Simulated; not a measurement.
# Sb2Tm2, PBE +U: a self-consistent calculation at fixed positions

Program: an electronic-structure code (development build), plane waves with its own PAW datasets. The cell is strained, with displaced atoms. It was generated, and needn't be a real material.

## Input

Lengths are in Å, energies in eV and positions fractional. Keys for the starting density, mixing and convergence are left out.

```yaml
crystal:
  lattice:
    - [-3.08066, 6.347668, 3.215006]
    - [3.116201, 0.054517, 3.141512]
    - [3.178537, 3.226682, -0.007819]
  atoms:
    - { symbol: Sb, position: [0.02636, 0.065978, 0.944858] }
    - { symbol: Sb, position: [0.496574, 0.524563, 0.967233] }
    - { symbol: Tm, position: [0.247143, 0.778016, 0.529912], spin: 2.0 }
    - { symbol: Tm, position: [0.751415, 0.209206, 0.489386], spin: -2.0 }
kpoints:
  mp_grid: { grid: [3, 5, 5], shift: [0.0, 0.0, 0.0] }
magnetization:
  spin_polarized: true
scf:
  occupations: { method: fermi_dirac, width: 0.0276 }
hamiltonian:
  pseudopotentials: { kind: paw }
  xc: pbe
  hubbard:
    projectors: all-electron-ortho-atomic
    sites: [{ species: Tm, l: f, u_eff: 7.05 }]
basis:
  ecutwfc: 420
```

## Result

- Free energy: -38793.5800 eV per cell, -9698.3950 eV per atom (its zero depends on the PAW datasets)
- Energy extrapolated to zero smearing: -38793.5771 eV per cell
- Valence electrons: 76
- k-points at the start of the run: 38
- Spin: collinear
- Total spin moment of the cell: about 0.9 μB

Electrons near each atom are the smooth valence density's integral over a sphere (radii in Å: Sb 1.40, Tm 1.40). The spheres may overlap, only waves up to 11 Å⁻¹ are summed, and the values aren't ionic charges. The spin moments are the program's own, from other spheres that don't overlap.

| Atom | Electrons | Spin moment, μB |
|---|---|---|
| Sb 1 | 13.25 | -0.01 |
| Sb 2 | 13.22 | -0.01 |
| Tm 3 | 20.66 | 1.98 |
| Tm 4 | 20.90 | -1.04 |

Long-wave Fourier components of the smooth valence density, as its integral over the cell times exp(-iG·r), in electrons:

| h k l | d, Å | Re | Im |
|---|---|---|---|
| 1 0 0 | 7.298 | 0.39 | -2.44 |
| 1 0 1 | 3.857 | 4.15 | -0.99 |
| 0 1 1 | 3.807 | -11.9 | -0.76 |
| 0 1 0 | 3.782 | 6.82 | -2.62 |
| 0 0 1 | 3.689 | -14.5 | 7.76 |
| 1 1 1 | 3.676 | -12.4 | -1.22 |
| 2 0 0 | 3.649 | -14.5 | -3.24 |
| 1 -1 0 | 3.593 | -13.5 | 5.60 |
| 2 0 1 | 3.186 | 50.6 | 0.81 |
| 1 1 0 | 3.163 | 48.5 | -4.85 |
| 1 -1 -1 | 3.138 | 48.5 | -0.54 |
| 2 1 1 | 2.929 | 9.06 | -4.67 |
| 1 0 -1 | 2.920 | -5.31 | -3.29 |
| 2 -1 0 | 2.856 | -7.22 | -1.10 |

A later search on this cell and these settings reached a lower state, so the state above isn't the ground state. An open f shell has many self-consistent states, and a run often ends in a higher one.
